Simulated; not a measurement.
# As4BrO6K, PBE: a self-consistent calculation at fixed positions

Program: an electronic-structure code (development build), plane waves with its own PAW datasets. The cell is strained, with displaced atoms. It was generated, and needn't be a real material.

## Input

Lengths are in Å, energies in eV and positions fractional. Keys for the starting density, mixing and convergence are left out.

```yaml
crystal:
  lattice:
    - [2.592168, 4.528395, -0.030235]
    - [-2.624573, 4.547104, -0.055196]
    - [0.042568, -0.084112, 9.04144]
  atoms:
    - { symbol: As, position: [0.337323, 0.333063, 0.205863] }
    - { symbol: As, position: [0.653152, 0.673598, 0.206222] }
    - { symbol: As, position: [0.324278, 0.339499, 0.791485] }
    - { symbol: As, position: [0.679974, 0.663762, 0.794448] }
    - { symbol: Br, position: [0.994349, 0.994638, 0.996888] }
    - { symbol: O, position: [0.495779, 0.496546, 0.320876] }
    - { symbol: O, position: [0.500689, 0.008143, 0.31713] }
    - { symbol: O, position: [0.003053, 0.498452, 0.323938] }
    - { symbol: O, position: [0.999319, 0.50054, 0.682814] }
    - { symbol: O, position: [0.500959, 0.992488, 0.678664] }
    - { symbol: O, position: [0.496518, 0.508331, 0.682478] }
    - { symbol: K, position: [0.998295, 0.998198, 0.499755] }
kpoints:
  mp_grid: { grid: [4, 4, 2], shift: [0.0, 0.5, 0.0] }
magnetization:
  spin_polarized: false
scf:
  occupations: { method: methfessel_paxton, width: 0.0113 }
  lower_state_search: "off"
hamiltonian:
  pseudopotentials: { kind: paw }
  xc: pbe
basis:
  ecutwfc: 420
```

## Result

- Free energy: -27150.6563 eV per cell, -2262.5547 eV per atom (its zero depends on the PAW datasets)
- Energy extrapolated to zero smearing: -27150.6563 eV per cell
- Valence electrons: 112
- k-points at the start of the run: 16
- Spin: not polarised

Electrons near each atom are the smooth valence density's integral over a sphere (radii in Å: As 1.40, Br 1.40, O 0.95, K 1.40). The spheres may overlap, only waves up to 11 Å⁻¹ are summed, and the values aren't ionic charges.

| Atom | Electrons |
|---|---|
| As 1 | 15.06 |
| As 2 | 14.74 |
| As 3 | 14.95 |
| As 4 | 15.06 |
| Br 5 | 6.03 |
| O 6 | 5.76 |
| O 7 | 5.78 |
| O 8 | 5.69 |
| O 9 | 5.84 |
| O 10 | 5.73 |
| O 11 | 5.74 |
| K 12 | 7.79 |

Long-wave Fourier components of the smooth valence density, as its integral over the cell times exp(-iG·r), in electrons:

| h k l | d, Å | Re | Im |
|---|---|---|---|
| 0 0 1 | 9.040 | -1.46 | 0.25 |
| 1 1 0 | 4.537 | -23.5 | 0.91 |
| 0 1 0 | 4.536 | -23.5 | 0.71 |
| 0 0 2 | 4.520 | -49.7 | 0.22 |
| 1 0 0 | 4.509 | -22.9 | -0.30 |
| 1 1 -1 | 4.086 | -4.35 | 1.32 |
| 0 1 -1 | 4.083 | -3.15 | 1.36 |
| 1 0 -1 | 4.037 | -3.34 | -2.22 |
| 1 0 1 | 4.033 | -4.49 | 2.80 |
| 0 1 1 | 4.026 | -4.61 | -0.81 |
| 1 1 1 | 4.025 | -3.47 | -1.34 |
| 1 1 -2 | 3.232 | 32.7 | 0.36 |
| 0 1 -2 | 3.230 | 31.7 | 0.77 |
| 1 0 -2 | 3.194 | 32.2 | -1.07 |

This state isn't known to be the ground state.
